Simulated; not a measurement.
# Hg2Lu2Cs2Se6, PBE: a self-consistent calculation at fixed positions

Program: an electronic-structure code (development build), plane waves with its own PAW datasets. The cell is a known structure type with other elements put in, then strained and with its atoms displaced. It was generated, and needn't be a real material.

## Input

Lengths are in Å, energies in eV and positions fractional. Keys for the starting density, mixing and convergence are left out.

```yaml
crystal:
  lattice:
    - [4.245341, -0.107565, 0.084251]
    - [2.31908, -7.800833, 0.086405]
    - [-0.218382, 0.062856, -11.524031]
  atoms:
    - { symbol: Hg, position: [0.443487, 0.135502, 0.752108] }
    - { symbol: Hg, position: [0.481053, 0.892399, 0.215175] }
    - { symbol: Lu, position: [0.097667, 0.00655, 0.990801] }
    - { symbol: Lu, position: [0.996126, 0.005477, 0.512712] }
    - { symbol: Cs, position: [0.821246, 0.504955, 0.76021] }
    - { symbol: Cs, position: [0.208426, 0.483433, 0.2626] }
    - { symbol: Se, position: [0.4094, 0.241265, 0.954701] }
    - { symbol: Se, position: [0.603786, 0.775794, 0.433735] }
    - { symbol: Se, position: [0.582909, 0.720903, 0.043747] }
    - { symbol: Se, position: [0.322074, 0.252633, 0.561085] }
    - { symbol: Se, position: [0.988399, 0.911162, 0.759138] }
    - { symbol: Se, position: [0.89715, 0.144854, 0.250002] }
kpoints:
  mp_grid: { grid: [5, 3, 2], shift: [0.5, 0.0, 0.5] }
magnetization:
  spin_polarized: false
scf:
  occupations: { method: fermi_dirac }
  lower_state_search: "off"
hamiltonian:
  pseudopotentials: { kind: paw }
  xc: pbe
basis:
  ecutwfc: 420
```

## Result

- Free energy: -101259.8603 eV per cell, -8438.3217 eV per atom (its zero depends on the PAW datasets)
- Energy extrapolated to zero smearing: -101259.8603 eV per cell
- Valence electrons: 204
- k-points at the start of the run: 15
- Spin: not polarised

Electrons near each atom are the smooth valence density's integral over a sphere (radii in Å: Hg 1.40, Lu 1.40, Cs 1.40, Se 1.40). The spheres may overlap, only waves up to 11 Å⁻¹ are summed, and the values aren't ionic charges.

| Atom | Electrons |
|---|---|
| Hg 1 | 18.87 |
| Hg 2 | 18.70 |
| Lu 3 | 22.83 |
| Lu 4 | 22.67 |
| Cs 5 | 6.70 |
| Cs 6 | 6.69 |
| Se 7 | 15.16 |
| Se 8 | 15.03 |
| Se 9 | 15.17 |
| Se 10 | 15.18 |
| Se 11 | 15.15 |
| Se 12 | 14.96 |

Long-wave Fourier components of the smooth valence density, as its integral over the cell times exp(-iG·r), in electrons:

| h k l | d, Å | Re | Im |
|---|---|---|---|
| 0 0 1 | 11.517 | 6.49 | 3.36 |
| 0 1 0 | 7.739 | 80.3 | -8.93 |
| 0 1 -1 | 6.453 | -23.2 | -1.77 |
| 0 1 1 | 6.395 | 23.8 | 7.30 |
| 0 0 2 | 5.758 | 13.5 | -3.47 |
| 0 1 -2 | 4.641 | 11.1 | 7.38 |
| 0 1 2 | 4.599 | 8.50 | 2.00 |
| 1 1 0 | 4.142 | -2.49 | -16.3 |
| 1 0 0 | 4.037 | -4.82 | -14.0 |
| 1 1 -1 | 3.948 | 33.0 | -8.63 |
| 0 2 0 | 3.870 | 2.38 | -4.85 |
| 1 0 -1 | 3.851 | -25.7 | -16.6 |
| 1 1 1 | 3.849 | -28.9 | -17.3 |
| 0 0 3 | 3.839 | -3.60 | 4.81 |

This state isn't known to be the ground state.
